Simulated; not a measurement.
# F5VHf, r2SCAN with spin-orbit coupling: a self-consistent calculation at fixed positions

Program: an electronic-structure code (development build), plane waves with its own PAW datasets. The cell is a crystal's, with a point defect. It was generated, and needn't be a real material.

## Input

Lengths are in Å, energies in eV and positions fractional. Keys for the starting density, mixing and convergence are left out.

```yaml
crystal:
  lattice:
    - [-0.002101, 4.051393, 4.081625]
    - [4.097661, -0.017457, 4.096981]
    - [4.088844, 4.057932, -0.00864]
  atoms:
    - { symbol: F, position: [0.246728, 0.246233, 0.754656] }
    - { symbol: F, position: [0.752111, 0.749377, 0.252113] }
    - { symbol: F, position: [0.240605, 0.760733, 0.752852] }
    - { symbol: F, position: [0.242406, 0.764522, 0.242379] }
    - { symbol: F, position: [0.751714, 0.25053, 0.754886] }
    - { symbol: V, position: [0.498876, 0.496592, 0.501919] }
    - { symbol: Hf, position: [0.003546, 0.005563, 0.990739] }
kpoints:
  mp_grid: { grid: [4, 4, 4], shift: [0.5, 0.0, 0.0] }
magnetization:
  noncollinear: true
  spin_orbit: true
scf:
  occupations: { method: cold, width: 0.0338 }
hamiltonian:
  pseudopotentials: { kind: paw_fr }
  xc: r2scan
total_charge: 2
basis:
  ecutwfc: 500
```

## Result

- Free energy: -22687.5394 eV per cell, -3241.0771 eV per atom (its zero depends on the PAW datasets)
- Energy extrapolated to zero smearing: -22687.5374 eV per cell
- Valence electrons: 72
- k-points at the start of the run: 32
- Spin: spinor wavefunctions, with every site's spin moment under 0.01 μB

Electrons near each atom are the smooth valence density's integral over a sphere (radii in Å: F 0.96, V 1.40, Hf 1.40). The spheres may overlap, only waves up to 11 Å⁻¹ are summed, and the values aren't ionic charges.

| Atom | Electrons |
|---|---|
| F 1 | 6.73 |
| F 2 | 6.70 |
| F 3 | 6.71 |
| F 4 | 6.72 |
| F 5 | 6.73 |
| V 6 | 11.50 |
| Hf 7 | 24.02 |

Long-wave Fourier components of the smooth valence density, as its integral over the cell times exp(-iG·r), in electrons:

| h k l | d, Å | Re | Im |
|---|---|---|---|
| 0 1 0 | 4.731 | 12.1 | 5.67 |
| 0 0 1 | 4.718 | 11.7 | 7.93 |
| 1 0 0 | 4.708 | 12.0 | -7.13 |
| 1 1 1 | 4.705 | 11.7 | 6.48 |
| 0 1 1 | 4.094 | 48.2 | 0.53 |
| 1 1 0 | 4.094 | 35.4 | -1.51 |
| 1 0 1 | 4.063 | 35.3 | 0.36 |
| 1 2 1 | 2.897 | 19.5 | -0.60 |
| 1 0 -1 | 2.893 | 19.4 | -1.81 |
| 0 1 -1 | 2.892 | 8.47 | -1.35 |
| 1 -1 0 | 2.888 | 19.5 | -1.41 |
| 1 1 2 | 2.880 | 19.4 | 1.14 |
| 2 1 1 | 2.875 | 8.46 | 0.01 |
| 1 2 0 | 2.473 | 8.52 | 3.08 |

A later search on this cell and these settings reached a state 283 meV per atom lower, so the state above isn't the ground state.
